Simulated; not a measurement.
# Ge2W, r2SCAN: a self-consistent calculation at fixed positions

Program: an electronic-structure code (development build), plane waves with its own PAW datasets. The cell matches entry 1533014 of the Crystallography Open Database, at 0.987 times its volume per atom.

## Input

Lengths are in Å, energies in eV and positions fractional. Keys for the starting density, mixing and convergence are left out.

```yaml
crystal:
  lattice:
    - [-1.65296233, 1.65296233, 4.07863477]
    - [1.65296233, -1.65296233, 4.07863477]
    - [1.65296233, 1.65296233, -4.07863477]
  atoms:
    - { symbol: Ge, position: [0.3333, 0.3333, 0.0] }
    - { symbol: Ge, position: [0.6667, 0.6667, 0.0] }
    - { symbol: W, position: [0.0, 0.0, 0.0] }
kpoints:
  mp_grid: { grid: [6, 6, 8], shift: [0.5, 0.5, 0.5] }
magnetization:
  spin_polarized: false
scf:
  occupations: { method: gaussian, width: 0.1787 }
  lower_state_search: "off"
hamiltonian:
  pseudopotentials: { kind: paw }
  xc: r2scan
basis:
  ecutwfc: 500
```

## Result

- Free energy: -19002.7064 eV per cell, -6334.2355 eV per atom (its zero depends on the PAW datasets)
- Energy extrapolated to zero smearing: -19002.7014 eV per cell
- Valence electrons: 42
- k-points at the start of the run: 84
- Spin: not polarised

Electrons near each atom are the smooth valence density's integral over a sphere (radii in Å: Ge 1.40, W 1.40). The spheres may overlap, only waves up to 11 Å⁻¹ are summed, and the values aren't ionic charges.

| Atom | Electrons |
|---|---|
| Ge 1 | 13.36 |
| Ge 2 | 13.36 |
| W 3 | 12.56 |

Long-wave Fourier components of the smooth valence density, as its integral over the cell times exp(-iG·r), in electrons:

| h k l | d, Å | Re | Im |
|---|---|---|---|
| 1 1 -1 | 4.079 | -1.48 | 0.00 |
| 0 1 0 | 3.064 | -2.23 | 0.00 |
| 0 1 -1 | 3.064 | -2.23 | 0.00 |
| 1 0 0 | 3.064 | -2.23 | 0.00 |
| 1 0 -1 | 3.064 | -2.23 | 0.00 |
| 1 -1 0 | 2.338 | 21.6 | 0.00 |
| 0 0 1 | 2.338 | 21.6 | 0.00 |
| 1 2 -2 | 2.100 | 19.4 | 0.00 |
| 1 2 -1 | 2.100 | 19.4 | 0.00 |
| 2 1 -2 | 2.100 | 19.4 | 0.00 |
| 2 1 -1 | 2.100 | 19.4 | 0.00 |
| 2 2 -2 | 2.039 | -3.52 | 0.00 |
| 0 2 -1 | 2.028 | -3.41 | 0.00 |
| 1 1 0 | 2.028 | -3.41 | 0.00 |

This state isn't known to be the ground state.
